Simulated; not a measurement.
# Rb2O4H6, r2SCAN: a self-consistent calculation at fixed positions

Program: an electronic-structure code (development build), plane waves with its own PAW datasets. The cell is a known structure type with other elements put in, at an estimated volume, with no exact symmetry. It was generated, and needn't be a real material.

## Input

Lengths are in Å, energies in eV and positions fractional. Keys for the starting density, mixing and convergence are left out.

```yaml
crystal:
  lattice:
    - [0.03784152, 4.33028277, -0.04473753]
    - [4.19333223, 0.03784152, -0.04671837]
    - [2.198048, 2.26302719, -7.48869414]
  atoms:
    - { symbol: Rb, position: [0.897443, 0.139657, 0.740155] }
    - { symbol: Rb, position: [0.142367, 0.848492, 0.239583] }
    - { symbol: O, position: [0.720989, 0.427799, 0.088114] }
    - { symbol: O, position: [0.434602, 0.70737, 0.598182] }
    - { symbol: O, position: [0.282977, 0.529448, 0.905322] }
    - { symbol: O, position: [0.523158, 0.295817, 0.409019] }
    - { symbol: H, position: [0.613452, 0.377246, 0.233113] }
    - { symbol: H, position: [0.414658, 0.647399, 0.743086] }
    - { symbol: H, position: [0.464302, 0.506324, 0.99468] }
    - { symbol: H, position: [0.455466, 0.972863, 0.497651] }
    - { symbol: H, position: [0.006595, 0.521103, 0.003172] }
    - { symbol: H, position: [0.488661, 0.506946, 0.499976] }
kpoints:
  mp_grid: { grid: [4, 5, 3], shift: [0.5, 0.0, 0.0] }
magnetization:
  spin_polarized: false
scf:
  occupations: { method: fermi_dirac }
  lower_state_search: "off"
hamiltonian:
  pseudopotentials: { kind: paw }
  xc: r2scan
basis:
  ecutwfc: 500
```

## Result

- Free energy: -8928.9679 eV per cell, -744.0807 eV per atom (its zero depends on the PAW datasets)
- Energy extrapolated to zero smearing: -8928.9679 eV per cell
- Valence electrons: 48
- k-points at the start of the run: 30
- Spin: not polarised

Electrons near each atom are the smooth valence density's integral over a sphere (radii in Å: Rb 1.40, O 0.95, H 0.66). The spheres may overlap, only waves up to 11 Å⁻¹ are summed, and the values aren't ionic charges.

| Atom | Electrons |
|---|---|
| Rb 1 | 7.45 |
| Rb 2 | 7.45 |
| O 3 | 5.85 |
| O 4 | 5.92 |
| O 5 | 5.85 |
| O 6 | 5.77 |
| H 7 | 0.91 |
| H 8 | 0.93 |
| H 9 | 0.68 |
| H 10 | 0.78 |
| H 11 | 0.78 |
| H 12 | 0.69 |

Long-wave Fourier components of the smooth valence density, as its integral over the cell times exp(-iG·r), in electrons:

| h k l | d, Å | Re | Im |
|---|---|---|---|
| 0 0 1 | 7.440 | 0.19 | 0.37 |
| 1 0 1 | 4.180 | 8.13 | 1.72 |
| 1 0 0 | 4.134 | -6.40 | -2.61 |
| 0 1 1 | 4.058 | -6.75 | -0.53 |
| 0 1 0 | 4.012 | -8.12 | -0.86 |
| 0 0 2 | 3.720 | -1.06 | -1.48 |
| 1 0 2 | 3.296 | -4.86 | -0.65 |
| 0 1 2 | 3.237 | -4.64 | -2.25 |
| 1 0 -1 | 3.229 | 6.01 | 0.17 |
| 0 1 -1 | 3.168 | -5.91 | -0.53 |
| 1 1 1 | 3.038 | 1.26 | 0.25 |
| 1 -1 0 | 2.986 | -1.94 | 0.40 |
| 1 1 2 | 2.843 | -18.9 | -1.52 |
| 1 1 0 | 2.783 | 17.2 | 0.27 |

This state isn't known to be the ground state.
